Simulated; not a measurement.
# Pr2Ni4, a composed functional: a self-consistent calculation at fixed positions

Program: an electronic-structure code (development build), plane waves with its own PAW datasets. The cell is a known structure type with other elements put in, at an estimated volume. It was generated, and needn't be a real material.

## Input

Lengths are in Å, energies in eV and positions fractional. Keys for the starting density, mixing and convergence are left out.

```yaml
crystal:
  lattice:
    - [0.0, 3.703019, 3.703019]
    - [3.703019, 0.0, 3.703019]
    - [3.703019, 3.703019, 0.0]
  atoms:
    - { symbol: Pr, position: [0.0, 0.0, 0.0], spin: 2.0 }
    - { symbol: Pr, position: [0.25, 0.25, 0.25], spin: 2.0 }
    - { symbol: Ni, position: [0.625, 0.625, 0.625], spin: 2.0 }
    - { symbol: Ni, position: [0.125, 0.625, 0.625], spin: 2.0 }
    - { symbol: Ni, position: [0.625, 0.625, 0.125], spin: 2.0 }
    - { symbol: Ni, position: [0.625, 0.125, 0.625], spin: 2.0 }
kpoints:
  mp_grid: { grid: [3, 3, 3], shift: [0, 0, 0] }
magnetization:
  spin_polarized: true
scf:
  occupations: { method: fermi_dirac, width: 0.1064 }
hamiltonian:
  pseudopotentials: { kind: paw }
  xc: { preset: r2scan0, exx: 0.103 }
basis:
  ecutwfc: 500
```

## Result

The hybrid ran on the mesh above. Its free energy and density were then corrected to a 4×4×4 mesh, by adding the change that an r2SCAN run showed between the two meshes.

- Free energy: -37273.6025 eV per cell, -6212.2671 eV per atom (its zero depends on the PAW datasets)
- Valence electrons: 98
- Spin: collinear
- Total spin moment of the cell: about 4.4 μB

Electrons near each atom are the smooth valence density's integral over a sphere (radii in Å: Pr 1.40, Ni 1.38). The spheres may overlap, only waves up to 11 Å⁻¹ are summed, and the values aren't ionic charges. The spin moments are the program's own, from other spheres that don't overlap.

| Atom | Electrons | Spin moment, μB |
|---|---|---|
| Pr 1 | 10.58 | 2.36 |
| Pr 2 | 10.58 | 2.36 |
| Ni 3 | 17.60 | -0.38 |
| Ni 4 | 17.60 | -0.38 |
| Ni 5 | 17.60 | -0.37 |
| Ni 6 | 17.60 | -0.37 |

Long-wave Fourier components of the smooth valence density, as its integral over the cell times exp(-iG·r), in electrons:

| h k l | d, Å | Re | Im |
|---|---|---|---|
| 0 0 1 | 4.276 | -13.8 | 13.8 |
| 0 1 0 | 4.276 | -13.8 | 13.8 |
| 1 0 0 | 4.276 | -13.8 | 13.8 |
| 1 1 1 | 4.276 | -13.8 | -13.8 |
| 0 1 -1 | 2.618 | 8.96 | 0.00 |
| 1 0 -1 | 2.618 | 8.95 | 0.00 |
| 1 1 2 | 2.618 | 8.95 | 0.00 |
| 1 2 1 | 2.618 | 8.95 | 0.00 |
| 1 -1 0 | 2.618 | 8.95 | 0.00 |
| 2 1 1 | 2.618 | 8.95 | 0.00 |
| 0 1 2 | 2.233 | 19.4 | 19.4 |
| 0 2 1 | 2.233 | 19.4 | 19.4 |
| 1 0 2 | 2.233 | 19.4 | 19.5 |
| 1 1 -1 | 2.233 | 19.4 | -19.5 |

This state isn't known to be the ground state. A hybrid can settle in a wrong state on a partly filled d or f shell, so these values are doubtful.
